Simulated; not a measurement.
# O2Cl2Ti2, PBE0: a self-consistent calculation at fixed positions

Program: an electronic-structure code (development build), plane waves with its own PAW datasets. The cell matches entry 1534961 of the Crystallography Open Database, at 1.000 times its volume per atom.

## Input

Lengths are in Å, energies in eV and positions fractional. Keys for the starting density, mixing and convergence are left out.

```yaml
crystal:
  lattice:
    - [3.78602907, 0.0, 0.0]
    - [0.0, 3.36102581, 0.0]
    - [0.0, 0.0, 8.04506178]
  atoms:
    - { symbol: O, position: [0.75, 0.75, 0.9446] }
    - { symbol: O, position: [0.25, 0.25, 0.0554] }
    - { symbol: Cl, position: [0.25, 0.25, 0.66804] }
    - { symbol: Cl, position: [0.75, 0.75, 0.33196] }
    - { symbol: Ti, position: [0.25, 0.75, 0.88068], spin: 1.0 }
    - { symbol: Ti, position: [0.75, 0.25, 0.11932], spin: 1.0 }
kpoints:
  mp_grid: { grid: [5, 5, 3], shift: [0, 0, 0] }
magnetization:
  spin_polarized: true
scf:
  occupations: { method: fermi_dirac }
hamiltonian:
  pseudopotentials: { kind: paw }
  xc: pbe0
basis:
  ecutwfc: 420
```

## Result

- Free energy: -8304.2258 eV per cell, -1384.0376 eV per atom (its zero depends on the PAW datasets)
- Energy extrapolated to zero smearing: -8304.2258 eV per cell
- Valence electrons: 50
- k-points at the start of the run: 18
- Spin: collinear
- Total spin moment of the cell: about 2.0 μB

Electrons near each atom are the smooth valence density's integral over a sphere (radii in Å: O 0.95, Cl 1.28, Ti 1.40). The spheres may overlap, only waves up to 11 Å⁻¹ are summed, and the values aren't ionic charges. The spin moments are the program's own, from other spheres that don't overlap.

| Atom | Electrons | Spin moment, μB |
|---|---|---|
| O 1 | 5.82 | 0.00 |
| O 2 | 5.82 | 0.00 |
| Cl 3 | 6.30 | 0.01 |
| Cl 4 | 6.30 | 0.01 |
| Ti 5 | 11.26 | 0.69 |
| Ti 6 | 11.26 | 0.69 |

Long-wave Fourier components of the smooth valence density, as its integral over the cell times exp(-iG·r), in electrons:

| h k l | d, Å | Re | Im |
|---|---|---|---|
| 0 0 1 | 8.045 | 20.5 | 0.00 |
| 0 0 2 | 4.022 | 4.22 | 0.00 |
| 1 0 1 | 3.426 | 14.7 | 0.00 |
| 1 0 -1 | 3.426 | -14.7 | 0.00 |
| 0 1 1 | 3.101 | -6.65 | 0.00 |
| 0 1 -1 | 3.101 | 6.65 | 0.00 |
| 1 0 2 | 2.757 | 2.80 | 0.00 |
| 1 0 -2 | 2.757 | -2.80 | 0.00 |
| 0 0 3 | 2.682 | 1.92 | 0.00 |
| 0 1 2 | 2.579 | -22.4 | 0.00 |
| 0 1 -2 | 2.579 | 22.4 | 0.00 |
| 1 1 0 | 2.514 | -0.66 | 0.00 |
| 1 -1 0 | 2.514 | 0.66 | 0.00 |
| 1 1 1 | 2.399 | 3.82 | 0.00 |

This state isn't known to be the ground state. A hybrid can settle in a wrong state on a partly filled d or f shell, so these values are doubtful.
